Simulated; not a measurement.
# Pt4Zr4Ge4, a composed functional: a self-consistent calculation at fixed positions

Program: an electronic-structure code (development build), plane waves with its own PAW datasets. The cell matches entry 8103046 of the Crystallography Open Database, at 1.050 times its volume per atom.

## Input

Lengths are in Å, energies in eV and positions fractional. Keys for the starting density, mixing and convergence are left out.

```yaml
crystal:
  lattice:
    - [6.767189, 0.0, 0.0]
    - [0.0, 4.040331, 0.0]
    - [0.0, 0.0, 7.790383]
  atoms:
    - { symbol: Pt, position: [0.14473, 0.25, 0.06331] }
    - { symbol: Pt, position: [0.35527, 0.75, 0.56331] }
    - { symbol: Pt, position: [0.64473, 0.25, 0.43669] }
    - { symbol: Pt, position: [0.85527, 0.75, 0.93669] }
    - { symbol: Zr, position: [0.02709, 0.25, 0.68275] }
    - { symbol: Zr, position: [0.47291, 0.75, 0.18275] }
    - { symbol: Zr, position: [0.52709, 0.25, 0.81725] }
    - { symbol: Zr, position: [0.97291, 0.75, 0.31725] }
    - { symbol: Ge, position: [0.25502, 0.25, 0.3786] }
    - { symbol: Ge, position: [0.24498, 0.75, 0.8786] }
    - { symbol: Ge, position: [0.75502, 0.25, 0.1214] }
    - { symbol: Ge, position: [0.74498, 0.75, 0.6214] }
kpoints:
  mp_grid: { grid: [3, 5, 3], shift: [0.0, 0.5, 0.0] }
magnetization:
  spin_polarized: false
scf:
  occupations: { method: fermi_dirac }
  lower_state_search: "off"
hamiltonian:
  pseudopotentials: { kind: paw }
  xc: { exchange: rpw86, correlation: lyp }
basis:
  ecutwfc: 420
```

## Result

- Free energy: -84548.1823 eV per cell, -7045.6819 eV per atom (its zero depends on the PAW datasets)
- Energy extrapolated to zero smearing: -84548.1330 eV per cell
- Valence electrons: 176
- k-points at the start of the run: 12
- Spin: not polarised

Electrons near each atom are the smooth valence density's integral over a sphere (radii in Å: Pt 1.40, Zr 1.40, Ge 1.40). The spheres may overlap, only waves up to 11 Å⁻¹ are summed, and the values aren't ionic charges.

| Atom | Electrons |
|---|---|
| Pt 1 | 17.14 |
| Pt 2 | 17.14 |
| Pt 3 | 17.14 |
| Pt 4 | 17.14 |
| Zr 5 | 9.97 |
| Zr 6 | 9.97 |
| Zr 7 | 9.97 |
| Zr 8 | 9.97 |
| Ge 9 | 13.39 |
| Ge 10 | 13.39 |
| Ge 11 | 13.39 |
| Ge 12 | 13.39 |

Long-wave Fourier components of the smooth valence density, as its integral over the cell times exp(-iG·r), in electrons:

| h k l | d, Å | Re | Im |
|---|---|---|---|
| 1 0 1 | 5.109 | 20.2 | 0.00 |
| 1 0 -1 | 5.109 | 20.2 | 0.00 |
| 0 0 2 | 3.895 | 18.8 | 0.00 |
| 0 1 1 | 3.587 | -23.0 | 0.00 |
| 0 1 -1 | 3.587 | 23.0 | 0.00 |
| 2 0 0 | 3.384 | -27.8 | 0.00 |
| 1 0 2 | 3.376 | 10.8 | 0.00 |
| 1 0 -2 | 3.376 | -10.8 | 0.00 |
| 1 1 1 | 3.169 | -2.57 | 0.00 |
| 1 1 -1 | 3.169 | -2.57 | 0.00 |
| 1 -1 1 | 3.169 | 2.57 | 0.00 |
| 1 -1 -1 | 3.169 | 2.57 | 0.00 |
| 2 0 1 | 3.103 | -7.71 | 0.00 |
| 2 0 -1 | 3.103 | 7.71 | 0.00 |

This state isn't known to be the ground state.
